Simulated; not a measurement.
# Bi2Te2I2, PBE: a self-consistent calculation at fixed positions

Program: an electronic-structure code (development build), plane waves with its own PAW datasets. The cell is a crystal's, with a point defect. It was generated, and needn't be a real material.

## Input

Lengths are in Å, energies in eV and positions fractional. Keys for the starting density, mixing and convergence are left out.

```yaml
crystal:
  lattice:
    - [6.455982, 3.711712, -0.003795]
    - [-2.235919, 3.857074, -0.024537]
    - [0.01631, -0.035142, 7.142927]
  atoms:
    - { symbol: Bi, position: [0.357617, 0.945777, 0.418337] }
    - { symbol: Te, position: [0.873051, 0.481924, 0.449784] }
    - { symbol: I, position: [0.16201, 0.532091, 0.69932] }
    - { symbol: I, position: [0.656453, 0.000718, 0.683399] }
    - { symbol: Te, position: [0.991812, 0.994643, 0.011526] }
    - { symbol: Bi, position: [0.4751, 0.509356, 0.008246] }
kpoints:
  mp_grid: { grid: [3, 4, 3], shift: [0.5, 0.5, 0.0] }
magnetization:
  spin_polarized: false
scf:
  occupations: { method: fermi_dirac }
  lower_state_search: "off"
hamiltonian:
  pseudopotentials: { kind: paw }
  xc: pbe
basis:
  ecutwfc: 420
```

## Result

- Free energy: -53775.6023 eV per cell, -8962.6004 eV per atom (its zero depends on the PAW datasets)
- Energy extrapolated to zero smearing: -53775.5002 eV per cell
- Valence electrons: 96
- k-points at the start of the run: 18
- Spin: not polarised

Electrons near each atom are the smooth valence density's integral over a sphere (radii in Å: Bi 1.40, Te 1.40, I 1.40). The spheres may overlap, only waves up to 11 Å⁻¹ are summed, and the values aren't ionic charges.

| Atom | Electrons |
|---|---|
| Bi 1 | 12.67 |
| Te 2 | 13.97 |
| I 3 | 15.00 |
| I 4 | 14.99 |
| Te 5 | 13.88 |
| Bi 6 | 12.61 |

Long-wave Fourier components of the smooth valence density, as its integral over the cell times exp(-iG·r), in electrons:

| h k l | d, Å | Re | Im |
|---|---|---|---|
| 1 0 0 | 7.447 | 2.77 | -1.55 |
| 0 0 1 | 7.143 | -8.52 | 15.7 |
| 1 0 -1 | 5.157 | 1.03 | -3.33 |
| 1 0 1 | 5.152 | -0.90 | -2.85 |
| 0 1 0 | 4.458 | -0.23 | 5.81 |
| 1 -1 0 | 3.831 | -11.1 | 8.81 |
| 1 1 0 | 3.819 | 0.03 | 5.08 |
| 0 1 -1 | 3.800 | 3.77 | 0.13 |
| 0 1 1 | 3.764 | 1.93 | -2.87 |
| 2 0 0 | 3.723 | 7.86 | 3.01 |
| 0 0 2 | 3.571 | 16.3 | -3.65 |
| 1 -1 1 | 3.389 | 17.6 | -1.86 |
| 1 1 -1 | 3.382 | 55.9 | 16.7 |
| 1 -1 -1 | 3.364 | 57.7 | 13.8 |

This state isn't known to be the ground state.
